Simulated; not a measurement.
# GeIn2, r2SCAN: a self-consistent calculation at fixed positions

Program: an electronic-structure code (development build), plane waves with its own PAW datasets. The cell is a known structure type with other elements put in, at an estimated volume. It was generated, and needn't be a real material.

## Input

Lengths are in Å, energies in eV and positions fractional. Keys for the starting density, mixing and convergence are left out.

```yaml
crystal:
  lattice:
    - [1.78866, 3.098046, 0.0]
    - [-1.78866, 3.098046, 0.0]
    - [0.0, 0.0, 5.881357]
  atoms:
    - { symbol: Ge, position: [0.0, 0.0, 0.0] }
    - { symbol: In, position: [0.33333, 0.33334, 0.25] }
    - { symbol: In, position: [0.66667, 0.66666, 0.75] }
kpoints:
  mp_grid: { grid: [6, 6, 3], shift: [0.0, 0.0, 0.0] }
magnetization:
  spin_polarized: false
scf:
  occupations: { method: fermi_dirac }
  lower_state_search: "off"
hamiltonian:
  pseudopotentials: { kind: paw }
  xc: r2scan
basis:
  ecutwfc: 500
```

## Result

- Free energy: -15524.7491 eV per cell, -5174.9164 eV per atom (its zero depends on the PAW datasets)
- Energy extrapolated to zero smearing: -15524.7336 eV per cell
- Valence electrons: 40
- k-points at the start of the run: 17
- Spin: not polarised

Electrons near each atom are the smooth valence density's integral over a sphere (radii in Å: Ge 1.40, In 1.40). The spheres may overlap, only waves up to 11 Å⁻¹ are summed, and the values aren't ionic charges.

| Atom | Electrons |
|---|---|
| Ge 1 | 13.49 |
| In 2 | 11.66 |
| In 3 | 11.66 |

Long-wave Fourier components of the smooth valence density, as its integral over the cell times exp(-iG·r), in electrons:

| h k l | d, Å | Re | Im |
|---|---|---|---|
| 0 0 1 | 5.881 | 12.5 | 0.00 |
| 0 1 0 | 3.098 | 2.15 | 0.00 |
| 1 0 0 | 3.098 | 2.15 | 0.00 |
| 1 1 0 | 3.098 | 2.15 | 0.00 |
| 0 0 2 | 2.941 | -5.14 | 0.00 |
| 0 1 1 | 2.741 | -2.82 | 0.00 |
| 0 1 -1 | 2.741 | 21.2 | 0.00 |
| 1 0 1 | 2.741 | -2.82 | 0.00 |
| 1 0 -1 | 2.741 | 21.2 | 0.00 |
| 1 1 1 | 2.741 | 21.2 | 0.00 |
| 1 1 -1 | 2.741 | -2.82 | 0.00 |
| 0 1 2 | 2.133 | 12.8 | 0.00 |
| 0 1 -2 | 2.133 | 12.9 | 0.00 |
| 1 0 2 | 2.133 | 12.8 | 0.00 |

This state isn't known to be the ground state.
